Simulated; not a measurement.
# Pb2Ni2O6, a composed functional: a self-consistent calculation at fixed positions

Program: an electronic-structure code (development build), plane waves with its own PAW datasets. The cell is a known structure type with other elements put in, at an estimated volume. It was generated, and needn't be a real material.

## Input

Lengths are in Å, energies in eV and positions fractional. Keys for the starting density, mixing and convergence are left out.

```yaml
crystal:
  lattice:
    - [5.469385, 0.0, 0.0]
    - [-2.734692, 4.736633, 0.0]
    - [-2.734692, 1.578878, 4.536063]
  atoms:
    - { symbol: Pb, position: [0.0, 0.0, 0.0] }
    - { symbol: Pb, position: [0.5, 0.5, 0.5] }
    - { symbol: Ni, position: [0.22067, 0.77933, 0.66201] }
    - { symbol: Ni, position: [0.72067, 0.27933, 0.16201] }
    - { symbol: O, position: [0.40026, 0.06504, 0.85768] }
    - { symbol: O, position: [0.93496, 0.47754, 0.85768] }
    - { symbol: O, position: [0.52246, 0.59974, 0.85768] }
    - { symbol: O, position: [0.43496, 0.09974, 0.35768] }
    - { symbol: O, position: [0.02246, 0.56504, 0.35768] }
    - { symbol: O, position: [0.90026, 0.97754, 0.35768] }
kpoints:
  mp_grid: { grid: [2, 2, 2], shift: [0, 0, 0] }
magnetization:
  spin_polarized: false
scf:
  occupations: { method: fermi_dirac, width: 0.0167 }
hamiltonian:
  pseudopotentials: { kind: paw }
  xc:
    exchange: pbe
    correlation: pbe
    exx: { coeff: 0.182, omega: 0.221 }
basis:
  ecutwfc: 420
```

## Result

The hybrid ran on the mesh above. Its free energy and density were then corrected to a 4×4×4 mesh, by adding the change that a PBE run showed between the two meshes.

- Free energy: -38888.6550 eV per cell, -3888.8655 eV per atom (its zero depends on the PAW datasets)
- Valence electrons: 100
- k-points at the start of the run: 4
- Spin: not polarised

Electrons near each atom are the smooth valence density's integral over a sphere (radii in Å: Pb 1.40, Ni 1.38, O 0.95). The spheres may overlap, only waves up to 11 Å⁻¹ are summed, and the values aren't ionic charges.

| Atom | Electrons |
|---|---|
| Pb 1 | 11.94 |
| Pb 2 | 11.94 |
| Ni 3 | 18.22 |
| Ni 4 | 18.22 |
| O 5 | 5.63 |
| O 6 | 5.63 |
| O 7 | 5.63 |
| O 8 | 5.63 |
| O 9 | 5.63 |
| O 10 | 5.63 |

Long-wave Fourier components of the smooth valence density, as its integral over the cell times exp(-iG·r), in electrons:

| h k l | d, Å | Re | Im |
|---|---|---|---|
| 0 1 1 | 3.887 | -15.2 | -17.3 |
| 1 0 -1 | 3.887 | -15.2 | 17.3 |
| 1 -1 0 | 3.887 | -15.2 | -17.3 |
| 0 1 -1 | 2.763 | 28.4 | -11.4 |
| 1 0 1 | 2.763 | 28.4 | 11.4 |
| 1 -1 -2 | 2.763 | 28.4 | -11.4 |
| 1 -2 -1 | 2.735 | 29.9 | 0.00 |
| 1 1 0 | 2.735 | 29.9 | 0.00 |
| 2 -1 -1 | 2.735 | 29.9 | 0.00 |
| 1 -2 0 | 2.342 | 8.18 | -6.54 |
| 1 1 1 | 2.342 | 8.18 | -6.54 |
| 1 1 -1 | 2.342 | -8.18 | -6.54 |
| 1 -2 -2 | 2.342 | -8.18 | -6.54 |
| 2 -1 0 | 2.342 | -8.18 | 6.54 |

This state isn't known to be the ground state.
